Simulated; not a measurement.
# SmB6, PBE: a self-consistent calculation at fixed positions

Program: an electronic-structure code (development build), plane waves with its own PAW datasets. The cell matches entry 2104762 of the Crystallography Open Database, at 1.026 times its volume per atom.

## Input

Lengths are in Å, energies in eV and positions fractional. Keys for the starting density, mixing and convergence are left out.

```yaml
crystal:
  lattice:
    - [4.16834412, 0.0, 0.0]
    - [0.0, 4.16834412, 0.0]
    - [0.0, 0.0, 4.16834412]
  atoms:
    - { symbol: Sm, position: [0.5, 0.5, 0.5] }
    - { symbol: B, position: [0.0, 0.0, 0.2994] }
    - { symbol: B, position: [0.0, 0.0, 0.7006] }
    - { symbol: B, position: [0.2994, 0.0, 0.0] }
    - { symbol: B, position: [0.7006, 0.0, 0.0] }
    - { symbol: B, position: [0.0, 0.2994, 0.0] }
    - { symbol: B, position: [0.0, 0.7006, 0.0] }
kpoints:
  mp_grid: { grid: [4, 4, 4], shift: [0.0, 0.0, 0.0] }
magnetization:
  spin_polarized: true
scf:
  occupations: { method: fermi_dirac }
hamiltonian:
  pseudopotentials: { kind: paw }
  xc: pbe
basis:
  ecutwfc: 420
```

## Result

- Free energy: -9183.5602 eV per cell, -1311.9372 eV per atom (its zero depends on the PAW datasets)
- Energy extrapolated to zero smearing: -9183.4538 eV per cell
- Valence electrons: 34
- k-points at the start of the run: 10
- Spin: collinear
- Total spin moment of the cell: about 5.7 μB

Electrons near each atom are the smooth valence density's integral over a sphere (radii in Å: Sm 1.40, B 1.15). The spheres may overlap, only waves up to 11 Å⁻¹ are summed, and the values aren't ionic charges. The spin moments are the program's own, from other spheres that don't overlap.

| Atom | Electrons | Spin moment, μB |
|---|---|---|
| Sm 1 | 13.68 | 5.59 |
| B 2 | 3.54 | 0.00 |
| B 3 | 3.54 | 0.00 |
| B 4 | 3.54 | 0.00 |
| B 5 | 3.54 | 0.00 |
| B 6 | 3.54 | 0.00 |
| B 7 | 3.54 | 0.00 |

Long-wave Fourier components of the smooth valence density, as its integral over the cell times exp(-iG·r), in electrons:

| h k l | d, Å | Re | Im |
|---|---|---|---|
| 0 0 1 | 4.168 | -4.27 | 0.00 |
| 0 1 0 | 4.168 | -4.27 | 0.00 |
| 1 0 0 | 4.168 | -4.27 | 0.00 |
| 0 1 1 | 2.947 | 9.64 | 0.00 |
| 0 1 -1 | 2.947 | 9.64 | 0.00 |
| 1 0 1 | 2.947 | 9.64 | 0.00 |
| 1 0 -1 | 2.947 | 9.64 | 0.00 |
| 1 1 0 | 2.947 | 9.64 | 0.00 |
| 1 -1 0 | 2.947 | 9.64 | 0.00 |
| 1 1 1 | 2.407 | -8.69 | 0.00 |
| 1 1 -1 | 2.407 | -8.69 | 0.00 |
| 1 -1 1 | 2.407 | -8.69 | 0.00 |
| 1 -1 -1 | 2.407 | -8.69 | 0.00 |
| 0 0 2 | 2.084 | 7.05 | 0.00 |

This state isn't known to be the ground state. An open f shell has many self-consistent states, and a run often ends in a higher one.
